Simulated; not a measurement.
# Ni2P2O7, a composed functional +U: a self-consistent calculation at fixed positions

Program: an electronic-structure code (development build), plane waves with its own PAW datasets. The cell is a known structure type with other elements put in, then strained and with its atoms displaced. It was generated, and needn't be a real material.

## Input

Lengths are in Å, energies in eV and positions fractional. Keys for the starting density, mixing and convergence are left out.

```yaml
crystal:
  lattice:
    - [-4.625034, -0.023501, 0.00113]
    - [-0.762786, -4.439998, 3.360578]
    - [-0.718496, 4.384634, 3.29763]
  symmetry: { detect: false, time_reversal: true }
  atoms:
    - { symbol: Ni, position: [0.520224, 0.311478, 0.687901], spin: 2.0 }
    - { symbol: Ni, position: [0.499866, 0.709705, 0.300094], spin: 2.0 }
    - { symbol: P, position: [0.100733, 0.206836, 0.19194] }
    - { symbol: P, position: [0.929659, 0.766731, 0.795809] }
    - { symbol: O, position: [0.794815, 0.378877, 0.366304] }
    - { symbol: O, position: [0.246434, 0.636343, 0.635888] }
    - { symbol: O, position: [0.261432, 0.076903, 0.385058] }
    - { symbol: O, position: [0.743516, 0.610059, 0.90916] }
    - { symbol: O, position: [0.744802, 0.936208, 0.620577] }
    - { symbol: O, position: [0.272523, 0.377771, 0.060876] }
    - { symbol: O, position: [0.998987, 0.008005, 0.001327] }
kpoints:
  mp_grid: { grid: [4, 4, 4], shift: [0.0, 0.0, 0.0] }
magnetization:
  spin_polarized: true
scf:
  occupations: { method: fermi_dirac }
  lower_state_search: standard
hamiltonian:
  pseudopotentials: { kind: paw }
  xc:
    exchange: { pbe: { weight: 1.0, kappa: 0.96, mu: 0.1534 } }
    correlation: { lda: 1.0 }
  hubbard:
    projectors: all-electron-ortho-atomic
    sites: [{ species: Ni, l: d, u_eff: 4.28 }]
basis:
  ecutwfc: 420
```

## Result

- Free energy: -17196.5321 eV per cell, -1563.3211 eV per atom (its zero depends on the PAW datasets)
- Energy extrapolated to zero smearing: -17196.5320 eV per cell
- Valence electrons: 88
- k-points at the start of the run: 36
- Spin: collinear
- Total spin moment of the cell: about 0.0 μB

Electrons near each atom are the smooth valence density's integral over a sphere (radii in Å: Ni 1.38, P 1.39, O 0.95). The spheres may overlap, only waves up to 11 Å⁻¹ are summed, and the values aren't ionic charges. The spin moments are the program's own, from other spheres that don't overlap.

| Atom | Electrons | Spin moment, μB |
|---|---|---|
| Ni 1 | 16.90 | 1.72 |
| Ni 2 | 16.79 | -1.71 |
| P 3 | 8.74 | 0.00 |
| P 4 | 8.29 | 0.00 |
| O 5 | 5.79 | 0.00 |
| O 6 | 5.83 | 0.00 |
| O 7 | 5.77 | -0.01 |
| O 8 | 5.90 | -0.01 |
| O 9 | 5.68 | 0.00 |
| O 10 | 5.82 | 0.01 |
| O 11 | 6.10 | 0.00 |

Long-wave Fourier components of the smooth valence density, as its integral over the cell times exp(-iG·r), in electrons:

| h k l | d, Å | Re | Im |
|---|---|---|---|
| 0 1 0 | 5.351 | -9.21 | 0.05 |
| 0 0 1 | 5.278 | -9.32 | 0.73 |
| 1 0 0 | 4.514 | -20.5 | 1.39 |
| 0 1 -1 | 4.412 | -10.4 | 2.30 |
| 1 1 0 | 3.802 | 9.56 | -2.34 |
| 1 0 1 | 3.757 | 6.90 | -1.11 |
| 0 1 1 | 3.329 | 10.3 | -2.13 |
| 1 -1 0 | 3.182 | 16.4 | 0.00 |
| 1 0 -1 | 3.177 | 20.4 | -0.94 |
| 1 1 -1 | 3.166 | 29.3 | -3.45 |
| 1 -1 1 | 3.145 | 31.4 | 0.66 |
| 1 1 1 | 3.010 | -37.7 | 3.83 |
| 0 2 -1 | 2.705 | 16.7 | -3.45 |
| 0 1 -2 | 2.676 | 19.4 | -3.17 |

This state isn't known to be the ground state.
